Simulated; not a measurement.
# NbF5Li2, PBE: a self-consistent calculation at fixed positions

Program: an electronic-structure code (development build), plane waves with its own PAW datasets. The cell is a crystal's, with a point defect. It was generated, and needn't be a real material.

## Input

Lengths are in Å, energies in eV and positions fractional. Keys for the starting density, mixing and convergence are left out.

```yaml
crystal:
  lattice:
    - [2.485778, 4.433197, 0.082218]
    - [-2.406652, 4.387514, 0.148461]
    - [-0.061623, 0.123893, 4.731005]
  atoms:
    - { symbol: Nb, position: [0.022862, 0.967593, 0.059452] }
    - { symbol: F, position: [0.411616, 0.628794, 0.309894] }
    - { symbol: F, position: [0.988872, 0.342065, 0.205751] }
    - { symbol: F, position: [0.690232, 0.958837, 0.249422] }
    - { symbol: F, position: [0.980587, 0.704756, 0.718799] }
    - { symbol: F, position: [0.63511, 0.353334, 0.792004] }
    - { symbol: Li, position: [0.339189, 0.327473, 0.490958] }
    - { symbol: Li, position: [0.645701, 0.690152, 0.467936] }
kpoints:
  mp_grid: { grid: [4, 4, 4], shift: [0.0, 0.5, 0.0] }
magnetization:
  spin_polarized: false
scf:
  occupations: { method: methfessel_paxton, width: 0.012 }
  lower_state_search: "off"
hamiltonian:
  pseudopotentials: { kind: paw }
  xc: pbe
basis:
  ecutwfc: 420
```

## Result

- Free energy: -9008.6437 eV per cell, -1126.0805 eV per atom (its zero depends on the PAW datasets)
- Energy extrapolated to zero smearing: -9008.6437 eV per cell
- Valence electrons: 54
- k-points at the start of the run: 32
- Spin: not polarised

Electrons near each atom are the smooth valence density's integral over a sphere (radii in Å: Nb 1.40, F 0.96, Li 1.40). The spheres may overlap, only waves up to 11 Å⁻¹ are summed, and the values aren't ionic charges.

| Atom | Electrons |
|---|---|
| Nb 1 | 11.41 |
| F 2 | 6.77 |
| F 3 | 6.73 |
| F 4 | 6.79 |
| F 5 | 6.68 |
| F 6 | 6.67 |
| Li 7 | 3.04 |
| Li 8 | 4.81 |

Long-wave Fourier components of the smooth valence density, as its integral over the cell times exp(-iG·r), in electrons:

| h k l | d, Å | Re | Im |
|---|---|---|---|
| 0 0 1 | 4.725 | 4.14 | -9.92 |
| 1 1 0 | 4.405 | 10.1 | 4.85 |
| 1 0 0 | 4.311 | 7.13 | 7.19 |
| 0 1 0 | 4.241 | -0.47 | 3.82 |
| 1 1 1 | 3.310 | 0.57 | 0.44 |
| 0 1 1 | 3.236 | 8.77 | -10.1 |
| 1 0 1 | 3.188 | 7.74 | 2.29 |
| 1 0 -1 | 3.182 | 12.0 | 0.52 |
| 1 1 -1 | 3.141 | 14.5 | -3.25 |
| 0 1 -1 | 3.082 | 7.23 | 2.17 |
| 2 1 0 | 2.539 | -6.57 | -2.88 |
| 1 2 0 | 2.497 | -6.23 | 5.72 |
| 1 -1 0 | 2.445 | 4.22 | 2.48 |
| 0 0 2 | 2.362 | -13.8 | -1.23 |

This state isn't known to be the ground state.
